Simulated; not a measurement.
# Tm2Se6S, PBE: a self-consistent calculation at fixed positions

Program: an electronic-structure code (development build), plane waves with its own PAW datasets. The cell is a crystal's, with a point defect. It was generated, and needn't be a real material.

## Input

Lengths are in Å, energies in eV and positions fractional. Keys for the starting density, mixing and convergence are left out.

```yaml
crystal:
  lattice:
    - [6.732309, 0.147324, 0.151987]
    - [-3.238568, 6.170103, 0.000828]
    - [0.121244, 0.070763, 5.461451]
  atoms:
    - { symbol: Tm, position: [0.332869, 0.671159, 0.258639] }
    - { symbol: Tm, position: [0.684211, 0.336192, 0.763929] }
    - { symbol: Se, position: [0.829144, 0.66445, 0.244057] }
    - { symbol: Se, position: [0.172312, 0.845053, 0.763706] }
    - { symbol: Se, position: [0.334553, 0.160432, 0.241306] }
    - { symbol: Se, position: [0.158579, 0.33059, 0.754366] }
    - { symbol: Se, position: [0.801846, 0.144144, 0.251189] }
    - { symbol: Se, position: [0.66891, 0.833211, 0.748747] }
    - { symbol: S, position: [0.049504, 0.990544, 0.456799] }
kpoints:
  mp_grid: { grid: [3, 3, 4], shift: [0.5, 0.0, 0.5] }
magnetization:
  spin_polarized: false
scf:
  occupations: { method: fermi_dirac }
  lower_state_search: "off"
hamiltonian:
  pseudopotentials: { kind: paw }
  xc: pbe
basis:
  ecutwfc: 420
```

## Result

- Free energy: -59541.9938 eV per cell, -6615.7771 eV per atom (its zero depends on the PAW datasets)
- Energy extrapolated to zero smearing: -59541.5232 eV per cell
- Valence electrons: 148
- k-points at the start of the run: 18
- Spin: not polarised

Electrons near each atom are the smooth valence density's integral over a sphere (radii in Å: Tm 1.40, Se 1.40, S 1.32). The spheres may overlap, only waves up to 11 Å⁻¹ are summed, and the values aren't ionic charges.

| Atom | Electrons |
|---|---|
| Tm 1 | 20.64 |
| Tm 2 | 20.65 |
| Se 3 | 14.87 |
| Se 4 | 14.89 |
| Se 5 | 15.19 |
| Se 6 | 14.79 |
| Se 7 | 14.78 |
| Se 8 | 14.74 |
| S 9 | 5.56 |

Long-wave Fourier components of the smooth valence density, as its integral over the cell times exp(-iG·r), in electrons:

| h k l | d, Å | Re | Im |
|---|---|---|---|
| 0 1 0 | 6.238 | 2.11 | 1.40 |
| 1 0 0 | 6.024 | -1.99 | 1.22 |
| 1 -1 0 | 5.819 | -4.55 | -1.65 |
| 0 0 1 | 5.456 | -1.10 | -1.20 |
| 0 1 1 | 4.156 | 7.84 | -4.60 |
| 1 0 1 | 4.150 | -12.3 | 5.59 |
| 0 1 -1 | 4.059 | -14.5 | 0.51 |
| 1 -1 1 | 4.035 | 3.69 | -3.20 |
| 1 0 -1 | 3.945 | 6.47 | -2.02 |
| 1 -1 -1 | 3.928 | -10.3 | -2.19 |
| 1 1 0 | 3.604 | 12.5 | -2.33 |
| 1 -2 0 | 3.473 | 13.0 | -3.24 |
| 2 -1 0 | 3.361 | 12.3 | -5.29 |
| 0 2 0 | 3.119 | -42.0 | -0.23 |

This state isn't known to be the ground state.
